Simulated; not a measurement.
# GaMn3N, HSE06: a self-consistent calculation at fixed positions

Program: an electronic-structure code (development build), plane waves with its own PAW datasets. The cell matches entry 1009074 of the Crystallography Open Database, at 1.004 times its volume per atom.

## Input

Lengths are in Å, energies in eV and positions fractional. Keys for the starting density, mixing and convergence are left out.

```yaml
crystal:
  lattice:
    - [3.902607, 0.0, 0.0]
    - [0.0, 3.902607, 0.0]
    - [0.0, 0.0, 3.902607]
  atoms:
    - { symbol: Ga, position: [0.0, 0.0, 0.0] }
    - { symbol: Mn, position: [0.0, 0.5, 0.5], spin: 4.5 }
    - { symbol: Mn, position: [0.5, 0.0, 0.5], spin: 4.5 }
    - { symbol: Mn, position: [0.5, 0.5, 0.0], spin: 4.5 }
    - { symbol: "N", position: [0.5, 0.5, 0.5] }
kpoints:
  mp_grid: { grid: [5, 5, 5], shift: [0, 0, 0] }
magnetization:
  spin_polarized: true
scf:
  occupations: { method: fermi_dirac }
hamiltonian:
  pseudopotentials: { kind: paw }
  xc: hse06
basis:
  ecutwfc: 420
```

## Result

- Free energy: -15862.3974 eV per cell, -3172.4795 eV per atom (its zero depends on the PAW datasets)
- Energy extrapolated to zero smearing: -15862.3680 eV per cell
- Valence electrons: 63
- k-points at the start of the run: 10
- Spin: collinear
- Total spin moment of the cell: about 3.8 μB

Electrons near each atom are the smooth valence density's integral over a sphere (radii in Å: Ga 1.40, Mn 1.40, N 1.02). The spheres may overlap, only waves up to 11 Å⁻¹ are summed, and the values aren't ionic charges. The spin moments are the program's own, from other spheres that don't overlap.

| Atom | Electrons | Spin moment, μB |
|---|---|---|
| Ga 1 | 12.32 | -0.08 |
| Mn 2 | 14.90 | -3.31 |
| Mn 3 | 14.88 | 3.34 |
| Mn 4 | 14.88 | 3.34 |
| N 5 | 5.28 | -0.03 |

Long-wave Fourier components of the smooth valence density, as its integral over the cell times exp(-iG·r), in electrons:

| h k l | d, Å | Re | Im |
|---|---|---|---|
| 0 0 1 | 3.903 | -5.49 | 0.00 |
| 0 1 0 | 3.903 | -5.49 | 0.00 |
| 1 0 0 | 3.903 | -5.43 | 0.00 |
| 0 1 1 | 2.760 | 1.99 | 0.00 |
| 0 1 -1 | 2.760 | 1.99 | 0.00 |
| 1 0 1 | 2.760 | 2.02 | 0.00 |
| 1 0 -1 | 2.760 | 2.02 | 0.00 |
| 1 1 0 | 2.760 | 2.02 | 0.00 |
| 1 -1 0 | 2.760 | 2.02 | 0.00 |
| 1 1 1 | 2.253 | 30.2 | 0.00 |
| 1 1 -1 | 2.253 | 30.2 | 0.00 |
| 1 -1 1 | 2.253 | 30.2 | 0.00 |
| 1 -1 -1 | 2.253 | 30.2 | 0.00 |
| 0 0 2 | 1.951 | 30.9 | 0.00 |

This state isn't known to be the ground state.
